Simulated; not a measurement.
# FK, a composed functional: a self-consistent calculation at fixed positions

Program: an electronic-structure code (development build), plane waves with its own PAW datasets. The cell is a known structure type with other elements put in, at an estimated volume. It was generated, and needn't be a real material.

## Input

Lengths are in Å, energies in eV and positions fractional. Keys for the starting density, mixing and convergence are left out.

```yaml
crystal:
  lattice:
    - [0.0, 2.791273, 2.791273]
    - [2.791273, 0.0, 2.791273]
    - [2.791273, 2.791273, 0.0]
  atoms:
    - { symbol: F, position: [0.5, 0.5, 0.5] }
    - { symbol: K, position: [0.0, 0.0, 0.0] }
kpoints:
  mp_grid: { grid: [6, 6, 6], shift: [0.0, 0.0, 0.0] }
magnetization:
  spin_polarized: false
scf:
  occupations: { method: fermi_dirac, width: 0.0265 }
  lower_state_search: "off"
hamiltonian:
  pseudopotentials: { kind: paw }
  xc: { exchange: r2scan, correlation: pbesol }
basis:
  ecutwfc: 500
```

## Result

- Free energy: -2359.9559 eV per cell, -1179.9779 eV per atom (its zero depends on the PAW datasets)
- Energy extrapolated to zero smearing: -2359.9559 eV per cell
- Valence electrons: 16
- k-points at the start of the run: 16
- Spin: not polarised

Electrons near each atom are the smooth valence density's integral over a sphere (radii in Å: F 0.96, K 1.40). The spheres may overlap, only waves up to 11 Å⁻¹ are summed, and the values aren't ionic charges.

| Atom | Electrons |
|---|---|
| F 1 | 6.72 |
| K 2 | 7.83 |

Long-wave Fourier components of the smooth valence density, as its integral over the cell times exp(-iG·r), in electrons:

| h k l | d, Å | Re | Im |
|---|---|---|---|
| 0 0 1 | 3.223 | -0.45 | 0.00 |
| 0 1 0 | 3.223 | -0.45 | 0.00 |
| 1 0 0 | 3.223 | -0.45 | 0.00 |
| 1 1 1 | 3.223 | -0.45 | 0.00 |
| 0 1 1 | 2.791 | 10.1 | 0.00 |
| 1 0 1 | 2.791 | 10.1 | 0.00 |
| 1 1 0 | 2.791 | 10.1 | 0.00 |
| 1 2 1 | 1.974 | 6.79 | 0.00 |
| 2 1 1 | 1.974 | 6.79 | 0.00 |
| 0 1 -1 | 1.974 | 6.79 | 0.00 |
| 1 0 -1 | 1.974 | 6.79 | 0.00 |
| 1 1 2 | 1.974 | 6.79 | 0.00 |
| 1 -1 0 | 1.974 | 6.79 | 0.00 |
| 1 1 -1 | 1.683 | -1.19 | 0.00 |

This state isn't known to be the ground state.
